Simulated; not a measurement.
# AgBSc3, r2SCANh: a self-consistent calculation at fixed positions

Program: an electronic-structure code (development build), plane waves with its own PAW datasets. The cell is a known structure type with other elements put in, at an estimated volume. It was generated, and needn't be a real material.

## Input

Lengths are in Å, energies in eV and positions fractional. Keys for the starting density, mixing and convergence are left out.

```yaml
crystal:
  lattice:
    - [4.37241, 0.0, 0.0]
    - [0.0, 4.37241, 0.0]
    - [0.0, 0.0, 4.37241]
  atoms:
    - { symbol: Ag, position: [0.0, 0.0, 0.0] }
    - { symbol: B, position: [0.5, 0.5, 0.5] }
    - { symbol: Sc, position: [0.0, 0.5, 0.5] }
    - { symbol: Sc, position: [0.5, 0.0, 0.5] }
    - { symbol: Sc, position: [0.5, 0.5, 0.0] }
kpoints:
  mp_grid: { grid: [3, 3, 3], shift: [0, 0, 0] }
magnetization:
  spin_polarized: false
scf:
  occupations: { method: fermi_dirac, width: 0.0114 }
hamiltonian:
  pseudopotentials: { kind: paw }
  xc: r2scanh
basis:
  ecutwfc: 500
```

## Result

The hybrid ran on the mesh above. Its free energy and density were then corrected to a 4×4×4 mesh, by adding the change that an r2SCAN run showed between the two meshes.

- Free energy: -14180.9018 eV per cell, -2836.1804 eV per atom (its zero depends on the PAW datasets)
- Valence electrons: 55
- k-points at the start of the run: 4
- Spin: not polarised

Electrons near each atom are the smooth valence density's integral over a sphere (radii in Å: Ag 1.40, B 1.15, Sc 1.40). The spheres may overlap, only waves up to 11 Å⁻¹ are summed, and the values aren't ionic charges.

| Atom | Electrons |
|---|---|
| Ag 1 | 18.20 |
| B 2 | 3.37 |
| Sc 3 | 9.80 |
| Sc 4 | 9.80 |
| Sc 5 | 9.80 |

Long-wave Fourier components of the smooth valence density, as its integral over the cell times exp(-iG·r), in electrons:

| h k l | d, Å | Re | Im |
|---|---|---|---|
| 0 0 1 | 4.372 | 5.01 | 0.00 |
| 0 1 0 | 4.372 | 5.01 | 0.00 |
| 1 0 0 | 4.372 | 5.01 | 0.00 |
| 0 1 1 | 3.092 | 8.19 | 0.00 |
| 0 1 -1 | 3.092 | 8.19 | 0.00 |
| 1 0 1 | 3.092 | 8.19 | 0.00 |
| 1 0 -1 | 3.092 | 8.19 | 0.00 |
| 1 1 0 | 3.092 | 8.19 | 0.00 |
| 1 -1 0 | 3.092 | 8.19 | 0.00 |
| 1 1 1 | 2.524 | 25.7 | 0.00 |
| 1 1 -1 | 2.524 | 25.7 | 0.00 |
| 1 -1 1 | 2.524 | 25.7 | 0.00 |
| 1 -1 -1 | 2.524 | 25.7 | 0.00 |
| 0 0 2 | 2.186 | 23.8 | 0.00 |

This state isn't known to be the ground state.
